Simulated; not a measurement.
# Pr2Br6, r2SCAN: a self-consistent calculation at fixed positions

Program: an electronic-structure code (development build), plane waves with its own PAW datasets. The cell is a slab in vacuum. It was generated, and needn't be a real material.

## Input

Lengths are in Å, energies in eV and positions fractional. Keys for the starting density, mixing and convergence are left out.

```yaml
crystal:
  lattice:
    - [8.748249, 0.0, 0.0]
    - [-1.074607, -7.172813, 0.0]
    - [0.0, 0.0, 20.42424741]
  atoms:
    - { symbol: Pr, position: [0.830654, 0.985314, 0.46180672] }
    - { symbol: Pr, position: [0.662295, 0.431378, 0.52348388] }
    - { symbol: Br, position: [0.399469, 0.548426, 0.55543648] }
    - { symbol: Br, position: [0.121145, 0.885168, 0.43481777] }
    - { symbol: Br, position: [0.943995, 0.304721, 0.52124639] }
    - { symbol: Br, position: [0.721578, 0.625833, 0.41617201] }
    - { symbol: Br, position: [0.551733, 0.094438, 0.46799475] }
    - { symbol: Br, position: [0.791173, 0.781814, 0.583828] }
kpoints:
  mp_grid: { grid: [2, 3, 1], shift: [0.0, 0.5, 0.0] }
magnetization:
  spin_polarized: false
scf:
  occupations: { method: gaussian, width: 0.0592 }
  lower_state_search: standard
hamiltonian:
  pseudopotentials: { kind: paw }
  xc: r2scan
efield:
  axis: 3
  dipole_correction: true
  amplitude: 0.005
basis:
  ecutwfc: 500
```

## Result

- Free energy: -30665.5101 eV per cell, -3833.1888 eV per atom (its zero depends on the PAW datasets)
- Energy extrapolated to zero smearing: -30665.4756 eV per cell
- Valence electrons: 68
- k-points at the start of the run: 4
- Spin: not polarised

Electrons near each atom are the smooth valence density's integral over a sphere (radii in Å: Pr 1.40, Br 1.40). The spheres may overlap, only waves up to 11 Å⁻¹ are summed, and the values aren't ionic charges.

| Atom | Electrons |
|---|---|
| Pr 1 | 10.46 |
| Pr 2 | 10.51 |
| Br 3 | 6.12 |
| Br 4 | 6.08 |
| Br 5 | 6.21 |
| Br 6 | 6.23 |
| Br 7 | 6.21 |
| Br 8 | 6.13 |

Long-wave Fourier components of the smooth valence density, as its integral over the cell times exp(-iG·r), in electrons:

| h k l | d, Å | Re | Im |
|---|---|---|---|
| 0 0 1 | 20.424 | -63.1 | -1.97 |
| 0 0 2 | 10.212 | 50.0 | 3.40 |
| 1 0 0 | 8.652 | -0.47 | 27.6 |
| 1 0 1 | 7.966 | 1.18 | -28.0 |
| 1 0 -1 | 7.966 | 0.08 | -23.3 |
| 0 1 0 | 7.173 | -0.43 | 3.84 |
| 0 0 3 | 6.808 | -32.9 | -3.96 |
| 0 1 1 | 6.768 | 1.39 | -8.13 |
| 0 1 -1 | 6.768 | -0.76 | 4.03 |
| 1 0 2 | 6.601 | -2.10 | 24.7 |
| 1 0 -2 | 6.601 | 0.06 | 16.2 |
| 1 -1 0 | 5.974 | 12.1 | -3.54 |
| 0 1 2 | 5.870 | -2.10 | 9.01 |
| 0 1 -2 | 5.870 | 2.00 | -14.0 |

This state isn't known to be the ground state.
